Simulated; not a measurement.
# Li2Au2, r2SCAN: a self-consistent calculation at fixed positions

Program: an electronic-structure code (development build), plane waves with its own PAW datasets. The cell is a slab in vacuum. It was generated, and needn't be a real material.

## Input

Lengths are in Å, energies in eV and positions fractional. Keys for the starting density, mixing and convergence are left out.

```yaml
crystal:
  lattice:
    - [3.189787, 0.0, 0.0]
    - [-0.030765, 3.183152, 0.0]
    - [0.0, 0.0, 21.84379842]
  atoms:
    - { symbol: Li, position: [0.988642, 0.014932, 0.46596434] }
    - { symbol: Li, position: [0.006964, 0.044548, 0.61087354] }
    - { symbol: Au, position: [0.472457, 0.467701, 0.38912646] }
    - { symbol: Au, position: [0.520759, 0.536556, 0.53414403] }
kpoints:
  mp_grid: { grid: [6, 6, 1], shift: [0.5, 0.5, 0.0] }
magnetization:
  spin_polarized: false
scf:
  occupations: { method: fermi_dirac, width: 0.1496 }
  lower_state_search: "off"
hamiltonian:
  pseudopotentials: { kind: paw }
  xc: r2scan
efield:
  axis: 3
  dipole_correction: true
basis:
  ecutwfc: 500
```

## Result

- Free energy: -26737.9688 eV per cell, -6684.4922 eV per atom (its zero depends on the PAW datasets)
- Energy extrapolated to zero smearing: -26737.9252 eV per cell
- Valence electrons: 44
- k-points at the start of the run: 18
- Spin: not polarised

Electrons near each atom are the smooth valence density's integral over a sphere (radii in Å: Li 1.40, Au 1.40). The spheres may overlap, only waves up to 11 Å⁻¹ are summed, and the values aren't ionic charges.

| Atom | Electrons |
|---|---|
| Li 1 | 2.86 |
| Li 2 | 2.53 |
| Au 3 | 17.69 |
| Au 4 | 17.81 |

Long-wave Fourier components of the smooth valence density, as its integral over the cell times exp(-iG·r), in electrons:

| h k l | d, Å | Re | Im |
|---|---|---|---|
| 0 0 1 | 21.844 | -38.0 | -6.83 |
| 0 0 2 | 10.922 | 23.0 | 8.80 |
| 0 0 3 | 7.281 | -6.16 | -3.95 |
| 0 0 4 | 5.461 | -5.30 | -5.71 |
| 0 0 5 | 4.369 | 8.15 | 15.5 |
| 0 0 6 | 3.641 | -3.85 | -21.0 |
| 1 0 0 | 3.190 | -20.7 | -0.44 |
| 0 1 0 | 3.183 | -20.4 | -0.36 |
| 1 0 1 | 3.156 | 16.3 | 5.84 |
| 1 0 -1 | 3.156 | 19.5 | -5.89 |
| 0 1 1 | 3.150 | 15.8 | 5.55 |
| 0 1 -1 | 3.150 | 19.6 | -6.08 |
| 0 0 7 | 3.120 | -3.00 | 20.4 |
| 1 0 2 | 3.062 | -8.30 | -6.45 |

This state isn't known to be the ground state.
